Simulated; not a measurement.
# ThPd2Ge2, PBE: a self-consistent calculation at fixed positions

Program: an electronic-structure code (development build), plane waves with its own PAW datasets. The cell is strained, with displaced atoms. It was generated, and needn't be a real material.

## Input

Lengths are in Å, energies in eV and positions fractional. Keys for the starting density, mixing and convergence are left out.

```yaml
crystal:
  lattice:
    - [-0.005102, 4.328054, -0.014973]
    - [4.340552, -0.005102, -0.029012]
    - [2.20185, 2.179088, -5.035488]
  atoms:
    - { symbol: Th, position: [0.979446, 0.057084, 0.000341] }
    - { symbol: Pd, position: [0.789801, 0.223588, 0.486301] }
    - { symbol: Pd, position: [0.295553, 0.760942, 0.470799] }
    - { symbol: Ge, position: [0.391071, 0.360227, 0.226808] }
    - { symbol: Ge, position: [0.645786, 0.699781, 0.732337] }
kpoints:
  mp_grid: { grid: [5, 5, 4], shift: [0.5, 0.0, 0.0] }
magnetization:
  spin_polarized: false
scf:
  occupations: { method: fermi_dirac }
  lower_state_search: "off"
hamiltonian:
  pseudopotentials: { kind: paw }
  xc: pbe
basis:
  ecutwfc: 420
```

## Result

- Free energy: -35772.0896 eV per cell, -7154.4179 eV per atom (its zero depends on the PAW datasets)
- Energy extrapolated to zero smearing: -35772.0485 eV per cell
- Valence electrons: 76
- k-points at the start of the run: 51
- Spin: not polarised

Electrons near each atom are the smooth valence density's integral over a sphere (radii in Å: Th 1.40, Pd 1.40, Ge 1.40). The spheres may overlap, only waves up to 11 Å⁻¹ are summed, and the values aren't ionic charges.

| Atom | Electrons |
|---|---|
| Th 1 | 8.50 |
| Pd 2 | 17.71 |
| Pd 3 | 17.55 |
| Ge 4 | 13.36 |
| Ge 5 | 13.53 |

Long-wave Fourier components of the smooth valence density, as its integral over the cell times exp(-iG·r), in electrons:

| h k l | d, Å | Re | Im |
|---|---|---|---|
| 0 0 1 | 5.013 | -22.1 | -4.07 |
| 0 1 1 | 4.003 | -15.9 | -1.36 |
| 1 0 1 | 3.984 | -11.1 | 0.71 |
| 0 1 0 | 3.964 | -1.67 | 0.04 |
| 1 0 0 | 3.963 | -9.93 | 2.72 |
| 1 -1 0 | 3.068 | -0.17 | 10.6 |
| 1 1 1 | 3.061 | -1.43 | -2.17 |
| 0 1 2 | 2.665 | 11.1 | -0.33 |
| 1 0 2 | 2.654 | 16.4 | 2.05 |
| 1 0 -1 | 2.636 | 16.2 | -3.24 |
| 0 1 -1 | 2.631 | 13.8 | -5.49 |
| 1 1 2 | 2.629 | 29.2 | 0.12 |
| 1 -1 -1 | 2.622 | 25.9 | -8.06 |
| 1 -1 1 | 2.612 | 18.1 | -3.36 |

This state isn't known to be the ground state.
